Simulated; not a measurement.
# SrBr, a composed functional: a self-consistent calculation at fixed positions

Program: an electronic-structure code (development build), plane waves with its own PAW datasets. The cell is a known structure type with other elements put in, at an estimated volume. It was generated, and needn't be a real material.

## Input

Lengths are in Å, energies in eV and positions fractional. Keys for the starting density, mixing and convergence are left out.

```yaml
crystal:
  lattice:
    - [0.0, 3.209273, 3.209273]
    - [3.209273, 0.0, 3.209273]
    - [3.209273, 3.209273, 0.0]
  atoms:
    - { symbol: Sr, position: [0.0, 0.0, 0.0] }
    - { symbol: Br, position: [0.5, 0.5, 0.5] }
kpoints:
  mp_grid: { grid: [5, 5, 5], shift: [0.0, 0.0, 0.0] }
magnetization:
  spin_polarized: false
scf:
  occupations: { method: fermi_dirac }
  lower_state_search: "off"
hamiltonian:
  pseudopotentials: { kind: paw }
  xc: { exchange: { pbe: 0.74, rpw86: 0.26 }, correlation: lyp }
basis:
  ecutwfc: 420
```

## Result

- Free energy: -6347.9944 eV per cell, -3173.9972 eV per atom (its zero depends on the PAW datasets)
- Energy extrapolated to zero smearing: -6347.9733 eV per cell
- Valence electrons: 17
- k-points at the start of the run: 10
- Spin: not polarised

Electrons near each atom are the smooth valence density's integral over a sphere (radii in Å: Sr 1.40, Br 1.40). The spheres may overlap, only waves up to 11 Å⁻¹ are summed, and the values aren't ionic charges.

| Atom | Electrons |
|---|---|
| Sr 1 | 8.06 |
| Br 2 | 6.13 |

Long-wave Fourier components of the smooth valence density, as its integral over the cell times exp(-iG·r), in electrons:

| h k l | d, Å | Re | Im |
|---|---|---|---|
| 0 1 0 | 3.706 | 1.79 | 0.00 |
| 1 0 0 | 3.706 | 1.79 | 0.00 |
| 0 0 1 | 3.706 | 1.79 | 0.00 |
| 1 1 1 | 3.706 | 1.79 | 0.00 |
| 1 1 0 | 3.209 | 8.18 | 0.00 |
| 0 1 1 | 3.209 | 8.18 | 0.00 |
| 1 0 1 | 3.209 | 8.18 | 0.00 |
| 1 -1 0 | 2.269 | 4.43 | 0.00 |
| 0 1 -1 | 2.269 | 4.43 | 0.00 |
| 1 0 -1 | 2.269 | 4.43 | 0.00 |
| 1 2 1 | 2.269 | 4.43 | 0.00 |
| 2 1 1 | 2.269 | 4.43 | 0.00 |
| 1 1 2 | 2.269 | 4.43 | 0.00 |
| 1 2 0 | 1.935 | 1.52 | 0.00 |

This state isn't known to be the ground state.
